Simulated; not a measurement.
# Cu4Ga12, PBE: a self-consistent calculation at fixed positions

Program: an electronic-structure code (development build), plane waves with its own PAW datasets. The cell is a known structure type with other elements put in, then strained and with its atoms displaced. It was generated, and needn't be a real material.

## Input

Lengths are in Å, energies in eV and positions fractional. Keys for the starting density, mixing and convergence are left out.

```yaml
crystal:
  lattice:
    - [6.365642, -0.064092, -0.188284]
    - [-0.064092, 6.237074, -0.109148]
    - [-0.19507, -0.113082, 6.522169]
  atoms:
    - { symbol: Cu, position: [0.350561, 0.341002, 0.014626] }
    - { symbol: Cu, position: [0.185616, 0.830597, 0.494634] }
    - { symbol: Cu, position: [0.636005, 0.663029, 0.997538] }
    - { symbol: Cu, position: [0.803543, 0.168389, 0.481425] }
    - { symbol: Ga, position: [0.000826, 0.47907, 0.998055] }
    - { symbol: Ga, position: [0.985455, 0.493459, 0.478512] }
    - { symbol: Ga, position: [0.50278, 0.981125, 0.493523] }
    - { symbol: Ga, position: [0.51323, 0.988136, 0.006336] }
    - { symbol: Ga, position: [0.136061, 0.181939, 0.271782] }
    - { symbol: Ga, position: [0.363631, 0.649729, 0.78333] }
    - { symbol: Ga, position: [0.84476, 0.843048, 0.276261] }
    - { symbol: Ga, position: [0.671184, 0.321053, 0.776708] }
    - { symbol: Ga, position: [0.65383, 0.326739, 0.245355] }
    - { symbol: Ga, position: [0.86294, 0.850614, 0.757311] }
    - { symbol: Ga, position: [0.371158, 0.679368, 0.242866] }
    - { symbol: Ga, position: [0.162708, 0.171205, 0.732366] }
kpoints:
  mp_grid: { grid: [3, 3, 3], shift: [0.5, 0.0, 0.0] }
magnetization:
  spin_polarized: false
scf:
  occupations: { method: fermi_dirac }
  lower_state_search: "off"
hamiltonian:
  pseudopotentials: { kind: paw }
  xc: pbe
basis:
  ecutwfc: 420
```

## Result

- Free energy: -71893.4472 eV per cell, -4493.3405 eV per atom (its zero depends on the PAW datasets)
- Energy extrapolated to zero smearing: -71893.3456 eV per cell
- Valence electrons: 232
- k-points at the start of the run: 14
- Spin: not polarised

Electrons near each atom are the smooth valence density's integral over a sphere (radii in Å: Cu 1.40, Ga 1.40). The spheres may overlap, only waves up to 11 Å⁻¹ are summed, and the values aren't ionic charges.

| Atom | Electrons |
|---|---|
| Cu 1 | 19.06 |
| Cu 2 | 19.05 |
| Cu 3 | 19.29 |
| Cu 4 | 19.36 |
| Ga 5 | 12.08 |
| Ga 6 | 12.18 |
| Ga 7 | 12.30 |
| Ga 8 | 12.25 |
| Ga 9 | 12.09 |
| Ga 10 | 12.24 |
| Ga 11 | 12.13 |
| Ga 12 | 12.09 |
| Ga 13 | 12.40 |
| Ga 14 | 11.90 |
| Ga 15 | 12.22 |
| Ga 16 | 12.02 |

Long-wave Fourier components of the smooth valence density, as its integral over the cell times exp(-iG·r), in electrons:

| h k l | d, Å | Re | Im |
|---|---|---|---|
| 0 0 1 | 6.510 | 1.14 | -6.66 |
| 1 0 0 | 6.356 | -9.27 | 4.06 |
| 0 1 0 | 6.233 | -0.11 | -2.12 |
| 1 0 -1 | 4.691 | -39.6 | -1.28 |
| 0 1 -1 | 4.585 | -36.8 | 0.46 |
| 1 -1 0 | 4.500 | -5.99 | 10.3 |
| 0 1 1 | 4.424 | -39.5 | 0.23 |
| 1 0 1 | 4.418 | -36.0 | 0.01 |
| 1 1 0 | 4.402 | 5.10 | -3.94 |
| 1 1 -1 | 3.765 | -34.9 | -0.38 |
| 1 -1 -1 | 3.731 | 43.4 | 1.78 |
| 1 -1 1 | 3.673 | 48.7 | 8.00 |
| 1 1 1 | 3.539 | -36.0 | 1.44 |
| 0 0 2 | 3.255 | 23.9 | 15.0 |

This state isn't known to be the ground state.
